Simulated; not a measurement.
# Ga3Nb, a composed functional: a self-consistent calculation at fixed positions

Program: an electronic-structure code (development build), plane waves with its own PAW datasets. The cell is strained, with displaced atoms. It was generated, and needn't be a real material.

## Input

Lengths are in Å, energies in eV and positions fractional. Keys for the starting density, mixing and convergence are left out.

```yaml
crystal:
  lattice:
    - [0.006072, 3.77797, 0.107369]
    - [3.75238, 0.006072, -0.088155]
    - [1.980384, 1.768816, -4.234361]
  atoms:
    - { symbol: Ga, position: [0.441366, 0.569562, 0.990083], spin: 0.0 }
    - { symbol: Ga, position: [0.734215, 0.328047, 0.560324], spin: 0.0 }
    - { symbol: Ga, position: [0.297036, 0.806771, 0.460188], spin: 0.0 }
    - { symbol: Nb, position: [0.983002, 0.981775, 0.008116], spin: 1.0 }
kpoints:
  mp_grid: { grid: [3, 3, 3], shift: [0, 0, 0] }
magnetization:
  spin_polarized: true
scf:
  occupations: { method: gaussian, width: 0.0461 }
hamiltonian:
  pseudopotentials: { kind: paw }
  xc:
    exchange: pbe
    correlation: pbe
    exx: { coeff: 0.405, omega: 0.312 }
basis:
  ecutwfc: 420
```

## Result

The hybrid ran on the mesh above. Its free energy and density were then corrected to a 5×5×4 mesh, by adding the change that a PBE run showed between the two meshes.

- Free energy: -15907.1118 eV per cell, -3976.7780 eV per atom (its zero depends on the PAW datasets)
- Valence electrons: 52
- k-points at the start of the run: 14
- Spin: collinear, with every site's spin moment under 0.01 μB

Electrons near each atom are the smooth valence density's integral over a sphere (radii in Å: Ga 1.40, Nb 1.40). The spheres may overlap, only waves up to 11 Å⁻¹ are summed, and the values aren't ionic charges.

| Atom | Electrons |
|---|---|
| Ga 1 | 12.56 |
| Ga 2 | 12.43 |
| Ga 3 | 12.36 |
| Nb 4 | 11.65 |

Long-wave Fourier components of the smooth valence density, as its integral over the cell times exp(-iG·r), in electrons:

| h k l | d, Å | Re | Im |
|---|---|---|---|
| 0 0 1 | 4.235 | -0.37 | 1.49 |
| 1 0 0 | 3.523 | -5.00 | -2.33 |
| 0 1 1 | 3.490 | 5.31 | 0.72 |
| 1 0 1 | 3.375 | -3.30 | -3.23 |
| 0 1 0 | 3.370 | -2.29 | 5.55 |
| 1 1 1 | 2.667 | 0.41 | 10.3 |
| 1 -1 0 | 2.652 | -3.81 | 0.82 |
| 1 -1 -1 | 2.327 | 22.4 | 10.4 |
| 1 0 -1 | 2.326 | 4.88 | -1.88 |
| 0 1 2 | 2.309 | -11.2 | 7.68 |
| 1 1 0 | 2.264 | 25.1 | -7.08 |
| 1 1 2 | 2.250 | 22.6 | -7.13 |
| 0 1 -1 | 2.206 | -5.82 | 5.58 |
| 1 0 2 | 2.201 | 3.72 | -4.98 |

This state isn't known to be the ground state.
